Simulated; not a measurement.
# NbC, HSE06: a self-consistent calculation at fixed positions

Program: an electronic-structure code (development build), plane waves with its own PAW datasets. The cell is a known structure type with other elements put in, at an estimated volume. It was generated, and needn't be a real material.

## Input

Lengths are in Å, energies in eV and positions fractional. Keys for the starting density, mixing and convergence are left out.

```yaml
crystal:
  lattice:
    - [0.0, 2.231277, 2.231277]
    - [2.231277, 0.0, 2.231277]
    - [2.231277, 2.231277, 0.0]
  atoms:
    - { symbol: Nb, position: [0.0, 0.0, 0.0], spin: 1.0 }
    - { symbol: C, position: [0.5, 0.5, 0.5] }
kpoints:
  mp_grid: { grid: [4, 4, 4], shift: [0, 0, 0] }
magnetization:
  spin_polarized: true
scf:
  occupations: { method: methfessel_paxton, width: 0.0191 }
hamiltonian:
  pseudopotentials: { kind: paw }
  xc: hse06
basis:
  ecutwfc: 420
```

## Result

The hybrid ran on the mesh above. Its free energy and density were then corrected to a 7×7×7 mesh, by adding the change that a PBE run showed between the two meshes.

- Free energy: -4806.5114 eV per cell, -2403.2557 eV per atom (its zero depends on the PAW datasets)
- Valence electrons: 17
- Spin: collinear
- Total spin moment of the cell: about 0.1 μB

Electrons near each atom are the smooth valence density's integral over a sphere (radii in Å: Nb 1.40, C 1.06). The spheres may overlap, only waves up to 11 Å⁻¹ are summed, and the values aren't ionic charges. The spin moments are the program's own, from other spheres that don't overlap.

| Atom | Electrons | Spin moment, μB |
|---|---|---|
| Nb 1 | 11.65 | 0.04 |
| C 2 | 4.05 | 0.03 |

Long-wave Fourier components of the smooth valence density, as its integral over the cell times exp(-iG·r), in electrons:

| h k l | d, Å | Re | Im |
|---|---|---|---|
| 0 0 1 | 2.576 | 3.54 | 0.00 |
| 0 1 0 | 2.576 | 3.54 | 0.00 |
| 1 0 0 | 2.576 | 3.54 | 0.00 |
| 1 1 1 | 2.576 | 3.54 | 0.00 |
| 0 1 1 | 2.231 | 6.00 | 0.00 |
| 1 0 1 | 2.231 | 6.04 | 0.00 |
| 1 1 0 | 2.231 | 6.04 | 0.00 |
| 0 1 -1 | 1.578 | 2.63 | 0.00 |
| 1 0 -1 | 1.578 | 2.63 | 0.00 |
| 1 1 2 | 1.578 | 2.63 | 0.00 |
| 1 2 1 | 1.578 | 2.63 | 0.00 |
| 1 -1 0 | 1.578 | 2.63 | 0.00 |
| 2 1 1 | 1.578 | 2.63 | 0.00 |
| 0 1 2 | 1.345 | 0.98 | 0.00 |

This state isn't known to be the ground state.
